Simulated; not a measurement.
# Si2As2Ta2, PBE: a self-consistent calculation at fixed positions

Program: an electronic-structure code (development build), plane waves with its own PAW datasets. The cell is strained, with displaced atoms. It was generated, and needn't be a real material.

## Input

Lengths are in Å, energies in eV and positions fractional. Keys for the starting density, mixing and convergence are left out.

```yaml
crystal:
  lattice:
    - [3.360989, -0.054952, 0.030082]
    - [-0.054952, 3.435503, 0.071139]
    - [0.067549, 0.159742, 7.854394]
  atoms:
    - { symbol: Si, position: [0.941244, 0.991348, 0.011553] }
    - { symbol: Si, position: [0.479162, 0.487228, 0.003954] }
    - { symbol: As, position: [0.540176, 0.036019, 0.61056] }
    - { symbol: As, position: [0.096545, 0.479009, 0.384439] }
    - { symbol: Ta, position: [0.424435, 0.995738, 0.262087] }
    - { symbol: Ta, position: [0.012738, 0.553742, 0.757348] }
kpoints:
  mp_grid: { grid: [5, 5, 3], shift: [0.5, 0.0, 0.0] }
magnetization:
  spin_polarized: false
scf:
  occupations: { method: fermi_dirac }
  lower_state_search: "off"
hamiltonian:
  pseudopotentials: { kind: paw }
  xc: pbe
basis:
  ecutwfc: 420
```

## Result

- Free energy: -30848.6073 eV per cell, -5141.4346 eV per atom (its zero depends on the PAW datasets)
- Energy extrapolated to zero smearing: -30848.5917 eV per cell
- Valence electrons: 64
- k-points at the start of the run: 38
- Spin: not polarised

Electrons near each atom are the smooth valence density's integral over a sphere (radii in Å: Si 1.40, As 1.40, Ta 1.40). The spheres may overlap, only waves up to 11 Å⁻¹ are summed, and the values aren't ionic charges.

| Atom | Electrons |
|---|---|
| Si 1 | 4.08 |
| Si 2 | 4.09 |
| As 3 | 14.39 |
| As 4 | 14.77 |
| Ta 5 | 11.85 |
| Ta 6 | 11.47 |

Long-wave Fourier components of the smooth valence density, as its integral over the cell times exp(-iG·r), in electrons:

| h k l | d, Å | Re | Im |
|---|---|---|---|
| 0 0 1 | 7.848 | -14.9 | -0.64 |
| 0 0 2 | 3.924 | -9.69 | 1.84 |
| 0 1 0 | 3.432 | 0.30 | -1.17 |
| 1 0 0 | 3.359 | -0.88 | -7.20 |
| 0 1 1 | 3.193 | -2.53 | 2.48 |
| 1 0 1 | 3.109 | -6.16 | 3.80 |
| 0 1 -1 | 3.098 | 0.60 | 3.03 |
| 1 0 -1 | 3.068 | 10.1 | 2.11 |
| 0 1 2 | 2.638 | -0.82 | -20.1 |
| 0 0 3 | 2.616 | 11.5 | 0.24 |
| 1 0 2 | 2.576 | 6.52 | 18.6 |
| 0 1 -2 | 2.532 | 1.23 | 14.7 |
| 1 0 -2 | 2.529 | -9.00 | -12.7 |
| 1 -1 0 | 2.441 | -23.3 | 2.76 |

This state isn't known to be the ground state.
